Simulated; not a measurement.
# Y2P2O8, a composed functional: a self-consistent calculation at fixed positions

Program: an electronic-structure code (development build), plane waves with its own PAW datasets. The cell is disordered. It was generated, and needn't be a real material.

## Input

Lengths are in Å, energies in eV and positions fractional. Keys for the starting density, mixing and convergence are left out.

```yaml
crystal:
  lattice:
    - [6.326192, -0.025415, 0.995671]
    - [0.157309, 5.156268, 0.690218]
    - [0.798917, 0.029111, 5.084731]
  atoms:
    - { symbol: "Y", position: [0.035477, 0.66711, 0.474139] }
    - { symbol: "Y", position: [0.47058, 0.208097, 0.332571] }
    - { symbol: P, position: [0.176009, 0.904482, 0.886671] }
    - { symbol: P, position: [0.393377, 0.487049, 0.823126] }
    - { symbol: O, position: [0.602066, 0.813484, 0.658122] }
    - { symbol: O, position: [0.051568, 0.16931, 0.243873] }
    - { symbol: O, position: [0.659254, 0.654522, 0.346195] }
    - { symbol: O, position: [0.042353, 0.147889, 0.608976] }
    - { symbol: O, position: [0.476338, 0.081583, 0.850668] }
    - { symbol: O, position: [0.7593, 0.112066, 0.617768] }
    - { symbol: O, position: [0.08803, 0.307484, 0.882962] }
    - { symbol: O, position: [0.542894, 0.706576, 0.056264] }
kpoints:
  mp_grid: { grid: [3, 4, 4], shift: [0.0, 0.0, 0.0] }
magnetization:
  spin_polarized: false
scf:
  occupations: { method: cold, width: 0.0761 }
  lower_state_search: "off"
hamiltonian:
  pseudopotentials: { kind: paw }
  xc: { exchange: slater, correlation: pbe }
basis:
  ecutwfc: 420
```

## Result

- Free energy: -13184.4384 eV per cell, -1098.7032 eV per atom (its zero depends on the PAW datasets)
- Energy extrapolated to zero smearing: -13184.4365 eV per cell
- Valence electrons: 80
- k-points at the start of the run: 26
- Spin: not polarised

Electrons near each atom are the smooth valence density's integral over a sphere (radii in Å: Y 1.40, P 1.39, O 0.95). The spheres may overlap, only waves up to 11 Å⁻¹ are summed, and the values aren't ionic charges.

| Atom | Electrons |
|---|---|
| Y 1 | 8.61 |
| Y 2 | 8.63 |
| P 3 | 4.38 |
| P 4 | 4.41 |
| O 5 | 5.40 |
| O 6 | 5.35 |
| O 7 | 5.33 |
| O 8 | 5.41 |
| O 9 | 5.44 |
| O 10 | 5.33 |
| O 11 | 5.42 |
| O 12 | 5.32 |

Long-wave Fourier components of the smooth valence density, as its integral over the cell times exp(-iG·r), in electrons:

| h k l | d, Å | Re | Im |
|---|---|---|---|
| 1 0 0 | 6.095 | -3.94 | -1.20 |
| 0 1 0 | 5.152 | 7.73 | -4.65 |
| 0 0 1 | 4.855 | -9.19 | 4.65 |
| 1 0 1 | 4.526 | -6.20 | -7.16 |
| 1 1 0 | 3.941 | -9.16 | -6.20 |
| 1 -1 0 | 3.928 | 7.15 | 8.32 |
| 0 1 1 | 3.796 | -0.33 | 5.43 |
| 1 1 1 | 3.637 | -2.45 | -9.91 |
| 1 0 -1 | 3.336 | -7.53 | -8.59 |
| 0 1 -1 | 3.319 | -3.23 | -7.66 |
| 1 -1 1 | 3.204 | -8.10 | -2.60 |
| 2 0 0 | 3.047 | 21.0 | -17.1 |
| 2 0 1 | 3.028 | 0.77 | -0.96 |
| 1 -1 -1 | 2.923 | 9.82 | 10.3 |

This state isn't known to be the ground state.
